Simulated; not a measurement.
# AlSi2Hf2, a composed functional: a self-consistent calculation at fixed positions

Program: an electronic-structure code (development build), plane waves with its own PAW datasets. The cell is a known structure type with other elements put in, at an estimated volume. It was generated, and needn't be a real material.

## Input

Lengths are in Å, energies in eV and positions fractional. Keys for the starting density, mixing and convergence are left out.

```yaml
crystal:
  lattice:
    - [0.0, 3.940898, 0.0]
    - [3.940898, 0.0, 0.0]
    - [1.970449, 1.970449, -4.88888]
  atoms:
    - { symbol: Al, position: [0.0, 0.0, 0.0] }
    - { symbol: Si, position: [0.3739, 0.3739, 0.2522] }
    - { symbol: Si, position: [0.6261, 0.6261, 0.7478] }
    - { symbol: Hf, position: [0.75, 0.25, 0.5] }
    - { symbol: Hf, position: [0.25, 0.75, 0.5] }
kpoints:
  mp_grid: { grid: [5, 5, 4], shift: [0.5, 0.5, 0.0] }
magnetization:
  spin_polarized: false
scf:
  occupations: { method: fermi_dirac }
  lower_state_search: "off"
hamiltonian:
  pseudopotentials: { kind: paw }
  xc: { exchange: pbe, correlation: lda }
basis:
  ecutwfc: 420
```

## Result

- Free energy: -33454.4873 eV per cell, -6690.8975 eV per atom (its zero depends on the PAW datasets)
- Energy extrapolated to zero smearing: -33454.4407 eV per cell
- Valence electrons: 63
- k-points at the start of the run: 33
- Spin: not polarised

Electrons near each atom are the smooth valence density's integral over a sphere (radii in Å: Al 1.40, Si 1.40, Hf 1.40). The spheres may overlap, only waves up to 11 Å⁻¹ are summed, and the values aren't ionic charges.

| Atom | Electrons |
|---|---|
| Al 1 | 1.94 |
| Si 2 | 4.52 |
| Si 3 | 4.52 |
| Hf 4 | 25.07 |
| Hf 5 | 25.07 |

Long-wave Fourier components of the smooth valence density, as its integral over the cell times exp(-iG·r), in electrons:

| h k l | d, Å | Re | Im |
|---|---|---|---|
| 0 0 1 | 4.889 | -42.7 | 0.00 |
| 0 1 0 | 3.655 | -1.57 | 0.00 |
| 0 1 1 | 3.655 | -1.57 | 0.00 |
| 1 0 0 | 3.655 | -1.57 | 0.00 |
| 1 0 1 | 3.655 | -1.57 | 0.00 |
| 1 1 1 | 2.787 | -30.9 | 0.00 |
| 1 -1 0 | 2.787 | -30.9 | 0.00 |
| 0 1 2 | 2.512 | 1.17 | 0.00 |
| 0 1 -1 | 2.512 | 1.17 | 0.00 |
| 1 0 2 | 2.512 | 1.17 | 0.00 |
| 1 0 -1 | 2.512 | 1.17 | 0.00 |
| 0 0 2 | 2.444 | 28.9 | 0.00 |
| 1 1 0 | 2.421 | 29.6 | 0.00 |
| 1 1 2 | 2.421 | 29.6 | 0.00 |

This state isn't known to be the ground state.
